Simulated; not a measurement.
# As6I2O2, r2SCAN0: a self-consistent calculation at fixed positions

Program: an electronic-structure code (development build), plane waves with its own PAW datasets. The cell is a known structure type with other elements put in, at an estimated volume. It was generated, and needn't be a real material.

## Input

Lengths are in Å, energies in eV and positions fractional. Keys for the starting density, mixing and convergence are left out.

```yaml
crystal:
  lattice:
    - [3.394713, 5.879815, 0.0]
    - [-3.394713, 5.879815, 0.0]
    - [0.0, 0.0, 6.041955]
  atoms:
    - { symbol: As, position: [0.16078, 0.16078, 0.25] }
    - { symbol: As, position: [0.83922, 0.32156, 0.75] }
    - { symbol: As, position: [0.67844, 0.16078, 0.25] }
    - { symbol: As, position: [0.83922, 0.83922, 0.75] }
    - { symbol: As, position: [0.16078, 0.67844, 0.25] }
    - { symbol: As, position: [0.32156, 0.83922, 0.75] }
    - { symbol: I, position: [0.66667, 0.66666, 0.25] }
    - { symbol: I, position: [0.33333, 0.33334, 0.75] }
    - { symbol: O, position: [0.0, 0.0, 0.0] }
    - { symbol: O, position: [0.0, 0.0, 0.5] }
kpoints:
  mp_grid: { grid: [2, 2, 2], shift: [0, 0, 0] }
magnetization:
  spin_polarized: false
scf:
  occupations: { method: fermi_dirac }
hamiltonian:
  pseudopotentials: { kind: paw }
  xc: r2scan0
basis:
  ecutwfc: 500
```

## Result

The hybrid ran on the mesh above. Its free energy and density were then corrected to a 3×3×3 mesh, by adding the change that an r2SCAN run showed between the two meshes.

- Free energy: -45356.9950 eV per cell, -4535.6995 eV per atom (its zero depends on the PAW datasets)
- Valence electrons: 136
- k-points at the start of the run: 4
- Spin: not polarised

Electrons near each atom are the smooth valence density's integral over a sphere (radii in Å: As 1.40, I 1.40, O 0.95). The spheres may overlap, only waves up to 11 Å⁻¹ are summed, and the values aren't ionic charges.

| Atom | Electrons |
|---|---|
| As 1 | 13.43 |
| As 2 | 13.43 |
| As 3 | 13.43 |
| As 4 | 13.43 |
| As 5 | 13.43 |
| As 6 | 13.43 |
| I 7 | 14.90 |
| I 8 | 14.90 |
| O 9 | 5.45 |
| O 10 | 5.45 |

Long-wave Fourier components of the smooth valence density, as its integral over the cell times exp(-iG·r), in electrons:

| h k l | d, Å | Re | Im |
|---|---|---|---|
| 0 1 0 | 5.880 | 13.1 | 0.00 |
| 1 0 0 | 5.880 | 13.1 | 0.00 |
| 1 1 0 | 5.880 | 13.1 | 0.00 |
| 0 1 1 | 4.214 | 3.24 | 0.00 |
| 0 1 -1 | 4.214 | -3.24 | 0.00 |
| 1 0 1 | 4.214 | 3.24 | 0.00 |
| 1 0 -1 | 4.214 | -3.24 | 0.00 |
| 1 1 1 | 4.214 | -3.24 | 0.00 |
| 1 1 -1 | 4.214 | 3.24 | 0.00 |
| 1 2 0 | 3.395 | 10.3 | 0.00 |
| 1 -1 0 | 3.395 | 10.3 | 0.00 |
| 2 1 0 | 3.395 | 10.3 | 0.00 |
| 0 0 2 | 3.021 | -71.5 | 0.00 |
| 0 2 0 | 2.940 | -30.1 | 0.00 |

This state isn't known to be the ground state.
